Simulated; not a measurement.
# Re2Ga2Si2, a composed functional: a self-consistent calculation at fixed positions

Program: an electronic-structure code (development build), plane waves with its own PAW datasets. The cell is strained, with displaced atoms. It was generated, and needn't be a real material.

## Input

Lengths are in Å, energies in eV and positions fractional. Keys for the starting density, mixing and convergence are left out.

```yaml
crystal:
  lattice:
    - [3.178559, -0.023761, 0.008547]
    - [-0.023761, 3.173461, 0.027534]
    - [0.021551, 0.069425, 8.074641]
  atoms:
    - { symbol: Re, position: [0.740847, 0.7605, 0.728666], spin: 2.0 }
    - { symbol: Re, position: [0.24235, 0.291071, 0.278501], spin: 2.0 }
    - { symbol: Ga, position: [0.258894, 0.247141, 0.903923] }
    - { symbol: Ga, position: [0.727588, 0.787042, 0.089226] }
    - { symbol: Si, position: [0.763849, 0.69346, 0.436064] }
    - { symbol: Si, position: [0.216959, 0.215682, 0.569894] }
kpoints:
  mp_grid: { grid: [3, 3, 1], shift: [0, 0, 0] }
magnetization:
  spin_polarized: true
scf:
  occupations: { method: fermi_dirac }
hamiltonian:
  pseudopotentials: { kind: paw }
  xc:
    exchange: pbe
    correlation: pbe
    exx: { coeff: 0.298, omega: 0.212 }
basis:
  ecutwfc: 420
```

## Result

The hybrid ran on the mesh above. Its free energy and density were then corrected to a 6×6×3 mesh, by adding the change that a PBE run showed between the two meshes.

- Free energy: -30580.3399 eV per cell, -5096.7233 eV per atom (its zero depends on the PAW datasets)
- Valence electrons: 64
- k-points at the start of the run: 5
- Spin: collinear, with every site's spin moment under 0.01 μB

Electrons near each atom are the smooth valence density's integral over a sphere (radii in Å: Re 1.40, Ga 1.40, Si 1.40). The spheres may overlap, only waves up to 11 Å⁻¹ are summed, and the values aren't ionic charges.

| Atom | Electrons |
|---|---|
| Re 1 | 14.02 |
| Re 2 | 13.99 |
| Ga 3 | 12.41 |
| Ga 4 | 12.32 |
| Si 5 | 4.25 |
| Si 6 | 4.23 |

Long-wave Fourier components of the smooth valence density, as its integral over the cell times exp(-iG·r), in electrons:

| h k l | d, Å | Re | Im |
|---|---|---|---|
| 0 0 1 | 8.074 | 9.97 | 0.64 |
| 0 0 2 | 4.037 | -9.32 | 1.19 |
| 1 0 0 | 3.178 | -1.53 | -0.06 |
| 0 1 0 | 3.173 | 0.47 | -0.01 |
| 0 1 1 | 2.971 | -2.91 | 2.24 |
| 1 0 1 | 2.963 | -7.21 | 0.08 |
| 1 0 -1 | 2.952 | 3.58 | 0.89 |
| 0 1 -1 | 2.936 | 7.48 | -1.50 |
| 0 0 3 | 2.691 | 3.22 | -0.61 |
| 0 1 2 | 2.516 | 20.1 | -2.39 |
| 1 0 2 | 2.504 | 17.8 | 1.23 |
| 1 0 -2 | 2.490 | -18.7 | -0.30 |
| 0 1 -2 | 2.474 | -16.0 | 2.68 |
| 1 -1 0 | 2.263 | 26.2 | 4.47 |

This state isn't known to be the ground state.
